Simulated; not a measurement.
# Ba4F8, r2SCAN: a self-consistent calculation at fixed positions

Program: an electronic-structure code (development build), plane waves with its own PAW datasets. The cell is a slab in vacuum. It was generated, and needn't be a real material.

## Input

Lengths are in Å, energies in eV and positions fractional. Keys for the starting density, mixing and convergence are left out.

```yaml
crystal:
  lattice:
    - [4.328524, 0.0, 0.0]
    - [-2.163008, 3.739162, 0.0]
    - [0.0, 0.0, 30.21714373]
  atoms:
    - { symbol: Ba, position: [0.044221, 0.976956, 0.28129727] }
    - { symbol: Ba, position: [0.328896, 0.579961, 0.40969645] }
    - { symbol: Ba, position: [0.672807, 0.256373, 0.51183606] }
    - { symbol: Ba, position: [0.056614, 0.905874, 0.62842239] }
    - { symbol: F, position: [0.341369, 0.597176, 0.31857321] }
    - { symbol: F, position: [0.69044, 0.300227, 0.43034445] }
    - { symbol: F, position: [0.046102, 0.955118, 0.54531535] }
    - { symbol: F, position: [0.347465, 0.581767, 0.66137288] }
    - { symbol: F, position: [0.961472, 0.882368, 0.36945007] }
    - { symbol: F, position: [0.378515, 0.624824, 0.48955522] }
    - { symbol: F, position: [0.644404, 0.255135, 0.60393929] }
    - { symbol: F, position: [0.049094, 0.98592, 0.71870273] }
kpoints:
  mp_grid: { grid: [5, 5, 1], shift: [0.0, 0.5, 0.0] }
magnetization:
  spin_polarized: false
scf:
  occupations: { method: gaussian, width: 0.0743 }
  lower_state_search: "off"
hamiltonian:
  pseudopotentials: { kind: paw }
  xc: r2scan
efield:
  axis: 3
  dipole_correction: true
basis:
  ecutwfc: 500
```

## Result

- Free energy: -30353.0018 eV per cell, -2529.4168 eV per atom (its zero depends on the PAW datasets)
- Energy extrapolated to zero smearing: -30352.9699 eV per cell
- Valence electrons: 96
- k-points at the start of the run: 13
- Spin: not polarised

Electrons near each atom are the smooth valence density's integral over a sphere (radii in Å: Ba 1.40, F 0.96). The spheres may overlap, only waves up to 11 Å⁻¹ are summed, and the values aren't ionic charges.

| Atom | Electrons |
|---|---|
| Ba 1 | 7.30 |
| Ba 2 | 7.41 |
| Ba 3 | 7.41 |
| Ba 4 | 7.42 |
| F 5 | 6.71 |
| F 6 | 6.78 |
| F 7 | 6.74 |
| F 8 | 6.64 |
| F 9 | 6.72 |
| F 10 | 6.78 |
| F 11 | 6.75 |
| F 12 | 6.40 |

Long-wave Fourier components of the smooth valence density, as its integral over the cell times exp(-iG·r), in electrons:

| h k l | d, Å | Re | Im |
|---|---|---|---|
| 0 0 1 | 30.217 | -65.1 | -2.89 |
| 0 0 2 | 15.109 | 8.63 | 0.41 |
| 0 0 3 | 10.072 | 16.4 | 2.38 |
| 0 0 4 | 7.554 | -4.79 | 0.10 |
| 0 0 5 | 6.043 | -7.55 | -4.27 |
| 0 0 6 | 5.036 | 3.63 | 4.03 |
| 0 0 7 | 4.317 | 0.94 | 1.23 |
| 0 0 8 | 3.777 | 5.33 | -8.00 |
| 1 0 0 | 3.747 | 4.71 | -8.82 |
| 1 -1 0 | 3.746 | 9.99 | -1.50 |
| 0 1 0 | 3.739 | 3.80 | 6.11 |
| 1 0 1 | 3.718 | 1.49 | 3.49 |
| 1 0 -1 | 3.718 | 2.53 | -0.01 |
| 1 -1 1 | 3.717 | 5.60 | 2.15 |

This state isn't known to be the ground state.
